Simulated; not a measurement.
# Zr4O8, PBE: a self-consistent calculation at fixed positions

Program: an electronic-structure code (development build), plane waves with its own PAW datasets. The cell is disordered. It was generated, and needn't be a real material.

## Input

Lengths are in Å, energies in eV and positions fractional. Keys for the starting density, mixing and convergence are left out.

```yaml
crystal:
  lattice:
    - [6.34032, -0.885603, -0.49192]
    - [0.478024, 4.585715, -0.279274]
    - [0.67722, 1.008463, 4.583744]
  atoms:
    - { symbol: Zr, position: [0.214928, 0.501636, 0.98542] }
    - { symbol: Zr, position: [0.599304, 0.178236, 0.531412] }
    - { symbol: Zr, position: [0.96748, 0.024909, 0.855762] }
    - { symbol: Zr, position: [0.597572, 0.742993, 0.147541] }
    - { symbol: O, position: [0.900553, 0.499907, 0.522589] }
    - { symbol: O, position: [0.053051, 0.135871, 0.372692] }
    - { symbol: O, position: [0.354147, 0.536665, 0.517813] }
    - { symbol: O, position: [0.541371, 0.239999, 0.003706] }
    - { symbol: O, position: [0.12727, 0.787377, 0.330436] }
    - { symbol: O, position: [0.742875, 0.68895, 0.700038] }
    - { symbol: O, position: [0.319461, 0.986107, 0.814786] }
    - { symbol: O, position: [0.881941, 0.856586, 0.401496] }
kpoints:
  mp_grid: { grid: [3, 4, 4], shift: [0.5, 0.5, 0.5] }
magnetization:
  spin_polarized: false
scf:
  occupations: { method: fermi_dirac }
  lower_state_search: "off"
hamiltonian:
  pseudopotentials: { kind: paw }
  xc: pbe
basis:
  ecutwfc: 420
```

## Result

- Free energy: -21260.1980 eV per cell, -1771.6832 eV per atom (its zero depends on the PAW datasets)
- Energy extrapolated to zero smearing: -21260.0801 eV per cell
- Valence electrons: 96
- k-points at the start of the run: 24
- Spin: not polarised

Electrons near each atom are the smooth valence density's integral over a sphere (radii in Å: Zr 1.40, O 0.95). The spheres may overlap, only waves up to 11 Å⁻¹ are summed, and the values aren't ionic charges.

| Atom | Electrons |
|---|---|
| Zr 1 | 10.01 |
| Zr 2 | 10.09 |
| Zr 3 | 10.19 |
| Zr 4 | 10.17 |
| O 5 | 5.56 |
| O 6 | 5.58 |
| O 7 | 5.56 |
| O 8 | 5.59 |
| O 9 | 5.54 |
| O 10 | 5.65 |
| O 11 | 5.62 |
| O 12 | 5.72 |

Long-wave Fourier components of the smooth valence density, as its integral over the cell times exp(-iG·r), in electrons:

| h k l | d, Å | Re | Im |
|---|---|---|---|
| 1 0 0 | 6.412 | 1.97 | 2.41 |
| 0 0 1 | 4.671 | -4.54 | 2.23 |
| 0 1 0 | 4.551 | 4.29 | 6.05 |
| 1 0 1 | 3.856 | -6.67 | -9.30 |
| 1 -1 0 | 3.777 | 8.23 | 0.80 |
| 1 0 -1 | 3.700 | -5.09 | -7.69 |
| 1 1 0 | 3.648 | 3.43 | 9.42 |
| 0 1 1 | 3.575 | 7.76 | 2.46 |
| 2 0 0 | 3.206 | 4.72 | -5.55 |
| 1 1 1 | 3.128 | -0.39 | -3.77 |
| 1 -1 -1 | 3.117 | -2.20 | 7.96 |
| 0 1 -1 | 3.015 | -3.82 | -2.37 |
| 1 -1 1 | 2.785 | 6.54 | 4.55 |
| 2 0 1 | 2.698 | -12.1 | -13.4 |

This state isn't known to be the ground state.
